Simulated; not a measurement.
# Li2V4O12Cl2, PBE: a self-consistent calculation at fixed positions

Program: an electronic-structure code (development build), plane waves with its own PAW datasets. The cell is a known structure type with other elements put in, at an estimated volume. It was generated, and needn't be a real material.

## Input

Lengths are in Å, energies in eV and positions fractional. Keys for the starting density, mixing and convergence are left out.

```yaml
crystal:
  lattice:
    - [10.19174684, 0.0, 0.0]
    - [-2.54793671, 4.41315923, 0.0]
    - [0.0, 0.0, 7.15085755]
  atoms:
    - { symbol: Li, position: [0.0, 0.0, 0.0] }
    - { symbol: Li, position: [0.5, 0.0, 0.0] }
    - { symbol: V, position: [0.16665, 0.6667, 0.0] }
    - { symbol: V, position: [0.66665, 0.6667, 0.0] }
    - { symbol: V, position: [0.33335, 0.3333, 0.0] }
    - { symbol: V, position: [0.83335, 0.3333, 0.0] }
    - { symbol: O, position: [0.0, 0.63615, 0.1334] }
    - { symbol: O, position: [0.5, 0.63615, 0.1334] }
    - { symbol: O, position: [0.181925, 0.36385, 0.1334] }
    - { symbol: O, position: [0.681925, 0.36385, 0.1334] }
    - { symbol: O, position: [0.318075, 0.0, 0.1334] }
    - { symbol: O, position: [0.818075, 0.0, 0.1334] }
    - { symbol: O, position: [0.181925, 0.0, 0.8666] }
    - { symbol: O, position: [0.681925, 0.0, 0.8666] }
    - { symbol: O, position: [0.318075, 0.63615, 0.8666] }
    - { symbol: O, position: [0.818075, 0.63615, 0.8666] }
    - { symbol: O, position: [0.0, 0.36385, 0.8666] }
    - { symbol: O, position: [0.5, 0.36385, 0.8666] }
    - { symbol: Cl, position: [0.0, 0.0, 0.5] }
    - { symbol: Cl, position: [0.5, 0.0, 0.5] }
kpoints:
  mp_grid: { grid: [2, 4, 3], shift: [0.5, 0.0, 0.5] }
magnetization:
  spin_polarized: true
scf:
  occupations: { method: cold, width: 0.2428 }
hamiltonian:
  pseudopotentials: { kind: paw }
  xc: pbe
basis:
  ecutwfc: 420
```

## Result

- Free energy: -21028.6374 eV per cell, -1051.4319 eV per atom (its zero depends on the PAW datasets)
- Energy extrapolated to zero smearing: -21028.6899 eV per cell
- Valence electrons: 144
- k-points at the start of the run: 12
- Spin: collinear
- Total spin moment of the cell: about 4.4 μB

Electrons near each atom are the smooth valence density's integral over a sphere (radii in Å: Li 1.40, V 1.40, O 0.95, Cl 1.28). The spheres may overlap, only waves up to 11 Å⁻¹ are summed, and the values aren't ionic charges. The spin moments are the program's own, from other spheres that don't overlap.

| Atom | Electrons | Spin moment, μB |
|---|---|---|
| Li 1 | 3.43 | 0.00 |
| Li 2 | 3.43 | 0.00 |
| V 3 | 13.77 | -0.08 |
| V 4 | 13.77 | -0.08 |
| V 5 | 13.77 | -0.08 |
| V 6 | 13.77 | -0.08 |
| O 7 | 5.63 | 0.20 |
| O 8 | 5.63 | 0.20 |
| O 9 | 5.63 | 0.20 |
| O 10 | 5.63 | 0.20 |
| O 11 | 5.63 | 0.20 |
| O 12 | 5.63 | 0.20 |
| O 13 | 5.63 | 0.20 |
| O 14 | 5.63 | 0.20 |
| O 15 | 5.63 | 0.20 |
| O 16 | 5.63 | 0.20 |
| O 17 | 5.63 | 0.20 |
| O 18 | 5.63 | 0.20 |
| Cl 19 | 5.79 | 0.99 |
| Cl 20 | 5.79 | 0.99 |

Long-wave Fourier components of the smooth valence density, as its integral over the cell times exp(-iG·r), in electrons:

| h k l | d, Å | Re | Im |
|---|---|---|---|
| 0 0 1 | 7.151 | 85.1 | 0.00 |
| 0 1 0 | 4.413 | -12.3 | 0.00 |
| 2 0 0 | 4.413 | -12.3 | 0.00 |
| 2 -1 0 | 4.413 | -12.3 | 0.00 |
| 0 1 1 | 3.756 | -27.3 | 0.00 |
| 0 1 -1 | 3.756 | -27.3 | 0.00 |
| 2 0 1 | 3.756 | -27.3 | 0.00 |
| 2 0 -1 | 3.756 | -27.3 | 0.00 |
| 2 -1 1 | 3.756 | -27.3 | 0.00 |
| 2 -1 -1 | 3.756 | -27.3 | 0.00 |
| 0 0 2 | 3.575 | 42.7 | 0.00 |
| 0 1 2 | 2.778 | -5.19 | 0.00 |
| 0 1 -2 | 2.778 | -5.19 | 0.00 |
| 2 0 2 | 2.778 | -5.19 | 0.00 |

This state isn't known to be the ground state.
